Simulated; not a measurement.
# K4As4Na2In2, r2SCAN: a self-consistent calculation at fixed positions

Program: an electronic-structure code (development build), plane waves with its own PAW datasets. The cell is a known structure type with other elements put in, at an estimated volume. It was generated, and needn't be a real material.

## Input

Lengths are in Å, energies in eV and positions fractional. Keys for the starting density, mixing and convergence are left out.

```yaml
crystal:
  lattice:
    - [0.0, 0.0, 6.679744]
    - [6.701516, 0.0, 0.0]
    - [3.350758, 7.506988, -3.339872]
  atoms:
    - { symbol: K, position: [0.82266, 0.41528, 0.64532] }
    - { symbol: K, position: [0.17734, 0.58472, 0.35468] }
    - { symbol: K, position: [0.67734, 0.0606, 0.35468] }
    - { symbol: K, position: [0.32266, 0.9394, 0.64532] }
    - { symbol: As, position: [0.59868, 0.6155, 0.19736] }
    - { symbol: As, position: [0.40132, 0.3845, 0.80264] }
    - { symbol: As, position: [0.90132, 0.81286, 0.80264] }
    - { symbol: As, position: [0.09868, 0.18714, 0.19736] }
    - { symbol: Na, position: [0.25, 0.0, 0.0] }
    - { symbol: Na, position: [0.75, 0.0, 0.0] }
    - { symbol: In, position: [0.75, 0.5, 0.0] }
    - { symbol: In, position: [0.25, 0.5, 0.0] }
kpoints:
  mp_grid: { grid: [3, 3, 3], shift: [0.0, 0.0, 0.5] }
magnetization:
  spin_polarized: false
scf:
  occupations: { method: gaussian, width: 0.1055 }
  lower_state_search: "off"
hamiltonian:
  pseudopotentials: { kind: paw }
  xc: r2scan
basis:
  ecutwfc: 500
```

## Result

- Free energy: -39836.8423 eV per cell, -3319.7369 eV per atom (its zero depends on the PAW datasets)
- Energy extrapolated to zero smearing: -39836.8423 eV per cell
- Valence electrons: 140
- k-points at the start of the run: 8
- Spin: not polarised

Electrons near each atom are the smooth valence density's integral over a sphere (radii in Å: K 1.40, As 1.40, Na 1.40, In 1.40). The spheres may overlap, only waves up to 11 Å⁻¹ are summed, and the values aren't ionic charges.

| Atom | Electrons |
|---|---|
| K 1 | 7.83 |
| K 2 | 7.83 |
| K 3 | 7.83 |
| K 4 | 7.83 |
| As 5 | 14.14 |
| As 6 | 14.14 |
| As 7 | 14.14 |
| As 8 | 14.14 |
| Na 9 | 8.35 |
| Na 10 | 8.35 |
| In 11 | 11.55 |
| In 12 | 11.55 |

Long-wave Fourier components of the smooth valence density, as its integral over the cell times exp(-iG·r), in electrons:

| h k l | d, Å | Re | Im |
|---|---|---|---|
| 0 0 1 | 7.507 | 39.1 | 0.00 |
| 0 1 0 | 6.120 | -14.9 | 0.00 |
| 0 1 1 | 6.120 | -14.9 | 0.00 |
| 0 1 2 | 4.010 | -2.32 | 0.00 |
| 0 1 -1 | 4.010 | -2.32 | 0.00 |
| 1 1 1 | 4.003 | -24.5 | 0.00 |
| 1 1 -1 | 4.003 | 24.5 | 0.00 |
| 1 -1 0 | 4.003 | 24.5 | 0.00 |
| 1 -1 -2 | 4.003 | -24.5 | 0.00 |
| 0 0 2 | 3.753 | -10.4 | 0.00 |
| 0 2 1 | 3.351 | -30.5 | 0.00 |
| 2 0 -1 | 3.340 | 35.3 | 0.00 |
| 0 2 0 | 3.060 | 29.2 | 0.00 |
| 0 2 2 | 3.060 | 29.2 | 0.00 |

This state isn't known to be the ground state.
